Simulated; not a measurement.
# Si2Mg4O8, a composed functional: a self-consistent calculation at fixed positions

Program: an electronic-structure code (development build), plane waves with its own PAW datasets. The cell matches entry 9000274 of the Crystallography Open Database, at 1.000 times its volume per atom.

## Input

Lengths are in Å, energies in eV and positions fractional. Keys for the starting density, mixing and convergence are left out.

```yaml
crystal:
  lattice:
    - [4.979465, 0.0, 0.0]
    - [0.0, 8.849049, 0.0]
    - [0.0, 0.0, 2.749705]
  atoms:
    - { symbol: Si, position: [0.0, 0.0, 0.0] }
    - { symbol: Si, position: [0.5, 0.5, 0.0] }
    - { symbol: Mg, position: [0.0819, 0.3329, 0.5] }
    - { symbol: Mg, position: [0.9181, 0.6671, 0.5] }
    - { symbol: Mg, position: [0.5819, 0.1671, 0.5] }
    - { symbol: Mg, position: [0.4181, 0.8329, 0.5] }
    - { symbol: O, position: [0.2164, 0.0448, 0.5] }
    - { symbol: O, position: [0.7836, 0.9552, 0.5] }
    - { symbol: O, position: [0.7164, 0.4552, 0.5] }
    - { symbol: O, position: [0.2836, 0.5448, 0.5] }
    - { symbol: O, position: [0.3925, 0.3087, 0.0] }
    - { symbol: O, position: [0.6075, 0.6913, 0.0] }
    - { symbol: O, position: [0.8925, 0.1913, 0.0] }
    - { symbol: O, position: [0.1075, 0.8087, 0.0] }
kpoints:
  mp_grid: { grid: [4, 2, 7], shift: [0.5, 0.5, 0.0] }
magnetization:
  spin_polarized: false
scf:
  occupations: { method: fermi_dirac }
  lower_state_search: "off"
hamiltonian:
  pseudopotentials: { kind: paw }
  xc:
    exchange: { pbe: { weight: 1.0, kappa: 1.124, mu: 0.1571 } }
    correlation: pbesol
basis:
  ecutwfc: 420
```

## Result

- Free energy: -13459.8081 eV per cell, -961.4149 eV per atom (its zero depends on the PAW datasets)
- Energy extrapolated to zero smearing: -13459.8081 eV per cell
- Valence electrons: 96
- k-points at the start of the run: 8
- Spin: not polarised

Electrons near each atom are the smooth valence density's integral over a sphere (radii in Å: Si 1.40, Mg 1.40, O 0.95). The spheres may overlap, only waves up to 11 Å⁻¹ are summed, and the values aren't ionic charges.

| Atom | Electrons |
|---|---|
| Si 1 | 6.47 |
| Si 2 | 6.47 |
| Mg 3 | 9.75 |
| Mg 4 | 9.75 |
| Mg 5 | 9.75 |
| Mg 6 | 9.75 |
| O 7 | 5.92 |
| O 8 | 5.92 |
| O 9 | 5.92 |
| O 10 | 5.92 |
| O 11 | 5.89 |
| O 12 | 5.89 |
| O 13 | 5.89 |
| O 14 | 5.89 |

Long-wave Fourier components of the smooth valence density, as the integral over the cell of the density times exp(-iG·r), in electrons:

| h k l | d, Å | Re | Im |
|---|---|---|---|
| 0 2 0 | 4.425 | -10.6 | 0.00 |
| 1 1 0 | 4.340 | 0.22 | 0.00 |
| 1 -1 0 | 4.340 | 0.22 | 0.00 |
| 1 2 0 | 3.308 | 10.8 | 0.00 |
| 1 -2 0 | 3.308 | -10.8 | 0.00 |
| 0 0 1 | 2.750 | -26.1 | 0.00 |
| 1 3 0 | 2.538 | 14.9 | 0.00 |
| 1 -3 0 | 2.538 | 14.9 | 0.00 |
| 2 0 0 | 2.490 | 3.23 | 0.00 |
| 2 1 0 | 2.397 | -6.78 | 0.00 |
| 2 -1 0 | 2.397 | 6.78 | 0.00 |
| 0 2 1 | 2.335 | -10.3 | 0.00 |
| 0 2 -1 | 2.335 | -10.3 | 0.00 |
| 1 1 1 | 2.323 | 12.9 | 0.00 |

This state isn't known to be the ground state.
